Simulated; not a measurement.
# Ba2Fe2P2F2, PBE: a self-consistent calculation at fixed positions

Program: an electronic-structure code (development build), plane waves with its own PAW datasets. The cell is a known structure type with other elements put in, then strained and with its atoms displaced. It was generated, and needn't be a real material.

## Input

Lengths are in Å, energies in eV and positions fractional. Keys for the starting density, mixing and convergence are left out.

```yaml
crystal:
  lattice:
    - [4.196104, -0.152284, 0.156774]
    - [-0.152284, 4.231909, 0.083788]
    - [0.356517, 0.190542, 9.362031]
  atoms:
    - { symbol: Ba, position: [0.233946, 0.246867, 0.337751] }
    - { symbol: Ba, position: [0.757791, 0.730632, 0.668118] }
    - { symbol: Fe, position: [0.251778, 0.740097, 0.995076] }
    - { symbol: Fe, position: [0.746477, 0.247994, 0.006237] }
    - { symbol: P, position: [0.758829, 0.762808, 0.139038] }
    - { symbol: P, position: [0.257128, 0.237577, 0.852051] }
    - { symbol: F, position: [0.259687, 0.749313, 0.499959] }
    - { symbol: F, position: [0.748849, 0.244823, 0.492917] }
kpoints:
  mp_grid: { grid: [4, 4, 2], shift: [0.5, 0.0, 0.0] }
magnetization:
  spin_polarized: false
scf:
  occupations: { method: fermi_dirac }
  lower_state_search: "off"
hamiltonian:
  pseudopotentials: { kind: paw }
  xc: pbe
basis:
  ecutwfc: 420
```

## Result

- Free energy: -23995.8041 eV per cell, -2999.4755 eV per atom (its zero depends on the PAW datasets)
- Energy extrapolated to zero smearing: -23995.7194 eV per cell
- Valence electrons: 76
- k-points at the start of the run: 16
- Spin: not polarised

Electrons near each atom are the smooth valence density's integral over a sphere (radii in Å: Ba 1.40, Fe 1.40, P 1.39, F 0.96). The spheres may overlap, only waves up to 11 Å⁻¹ are summed, and the values aren't ionic charges.

| Atom | Electrons |
|---|---|
| Ba 1 | 7.40 |
| Ba 2 | 7.38 |
| Fe 3 | 15.47 |
| Fe 4 | 15.46 |
| P 5 | 4.50 |
| P 6 | 4.44 |
| F 7 | 6.72 |
| F 8 | 6.72 |

Long-wave Fourier components of the smooth valence density, as its integral over the cell times exp(-iG·r), in electrons:

| h k l | d, Å | Re | Im |
|---|---|---|---|
| 0 0 1 | 9.335 | 13.9 | -0.11 |
| 0 0 2 | 4.668 | 32.8 | 0.49 |
| 0 1 0 | 4.221 | -0.57 | -0.07 |
| 1 0 0 | 4.178 | -0.05 | 0.01 |
| 1 0 1 | 3.929 | -3.56 | -0.17 |
| 0 1 1 | 3.911 | -5.85 | -0.39 |
| 0 1 -1 | 3.783 | 5.09 | 0.91 |
| 1 0 -1 | 3.708 | 2.62 | 0.66 |
| 1 0 2 | 3.241 | 11.0 | -0.06 |
| 0 1 2 | 3.202 | 9.21 | 0.43 |
| 0 0 3 | 3.112 | 15.7 | -1.74 |
| 1 -1 0 | 3.087 | -23.4 | 0.74 |
| 0 1 -2 | 3.064 | -8.93 | -0.36 |
| 1 0 -2 | 3.000 | -11.5 | -0.05 |

This state isn't known to be the ground state.
